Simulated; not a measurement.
# Eu4Pr4Mg4, PBE: a self-consistent calculation at fixed positions

Program: an electronic-structure code (development build), plane waves with its own PAW datasets. The cell is a known structure type with other elements put in, then strained and with its atoms displaced. It was generated, and needn't be a real material.

## Input

Lengths are in Å, energies in eV and positions fractional. Keys for the starting density, mixing and convergence are left out.

```yaml
crystal:
  lattice:
    - [8.299829, 0.026481, -0.064186]
    - [0.015891, 5.049969, -0.037978]
    - [-0.06947, -0.068496, 8.87693]
  atoms:
    - { symbol: Eu, position: [0.020456, 0.239108, 0.693715] }
    - { symbol: Eu, position: [0.484985, 0.731522, 0.189443] }
    - { symbol: Eu, position: [0.517195, 0.258299, 0.809076] }
    - { symbol: Eu, position: [0.989254, 0.756585, 0.312583] }
    - { symbol: Pr, position: [0.281664, 0.24389, 0.391122] }
    - { symbol: Pr, position: [0.2191, 0.745875, 0.893459] }
    - { symbol: Pr, position: [0.772599, 0.279322, 0.108611] }
    - { symbol: Pr, position: [0.72127, 0.760544, 0.598567] }
    - { symbol: Mg, position: [0.152386, 0.251518, 0.064304] }
    - { symbol: Mg, position: [0.343262, 0.729178, 0.559237] }
    - { symbol: Mg, position: [0.655633, 0.226299, 0.429298] }
    - { symbol: Mg, position: [0.854456, 0.755641, 0.93713] }
kpoints:
  mp_grid: { grid: [2, 4, 2], shift: [0.0, 0.0, 0.0] }
magnetization:
  spin_polarized: false
scf:
  occupations: { method: fermi_dirac }
  lower_state_search: "off"
hamiltonian:
  pseudopotentials: { kind: paw }
  xc: pbe
basis:
  ecutwfc: 420
```

## Result

- Free energy: -70468.0177 eV per cell, -5872.3348 eV per atom (its zero depends on the PAW datasets)
- Energy extrapolated to zero smearing: -70465.4578 eV per cell
- Valence electrons: 160
- k-points at the start of the run: 12
- Spin: not polarised

Electrons near each atom are the smooth valence density's integral over a sphere (radii in Å: Eu 1.40, Pr 1.40, Mg 1.40). The spheres may overlap, only waves up to 11 Å⁻¹ are summed, and the values aren't ionic charges.

| Atom | Electrons |
|---|---|
| Eu 1 | 14.71 |
| Eu 2 | 14.72 |
| Eu 3 | 14.71 |
| Eu 4 | 14.72 |
| Pr 5 | 10.52 |
| Pr 6 | 10.52 |
| Pr 7 | 10.52 |
| Pr 8 | 10.51 |
| Mg 9 | 9.03 |
| Mg 10 | 9.04 |
| Mg 11 | 9.06 |
| Mg 12 | 9.02 |

Long-wave Fourier components of the smooth valence density, as its integral over the cell times exp(-iG·r), in electrons:

| h k l | d, Å | Re | Im |
|---|---|---|---|
| 0 0 1 | 8.875 | -0.19 | -1.16 |
| 1 0 0 | 8.299 | 0.20 | -0.87 |
| 1 0 -1 | 6.109 | 3.22 | -1.12 |
| 1 0 1 | 6.016 | 4.56 | 1.01 |
| 0 1 0 | 5.050 | -1.40 | 0.11 |
| 0 0 2 | 4.438 | -5.89 | 1.53 |
| 0 1 -1 | 4.418 | -16.4 | -2.01 |
| 0 1 1 | 4.361 | 9.75 | 0.49 |
| 1 1 0 | 4.326 | 3.40 | 2.20 |
| 1 -1 0 | 4.302 | 2.75 | 0.07 |
| 2 0 0 | 4.149 | 6.55 | -2.14 |
| 1 0 -2 | 3.939 | -6.83 | -0.32 |
| 1 1 -1 | 3.921 | 2.78 | -2.22 |
| 1 0 2 | 3.888 | 7.12 | 1.21 |

This state isn't known to be the ground state.
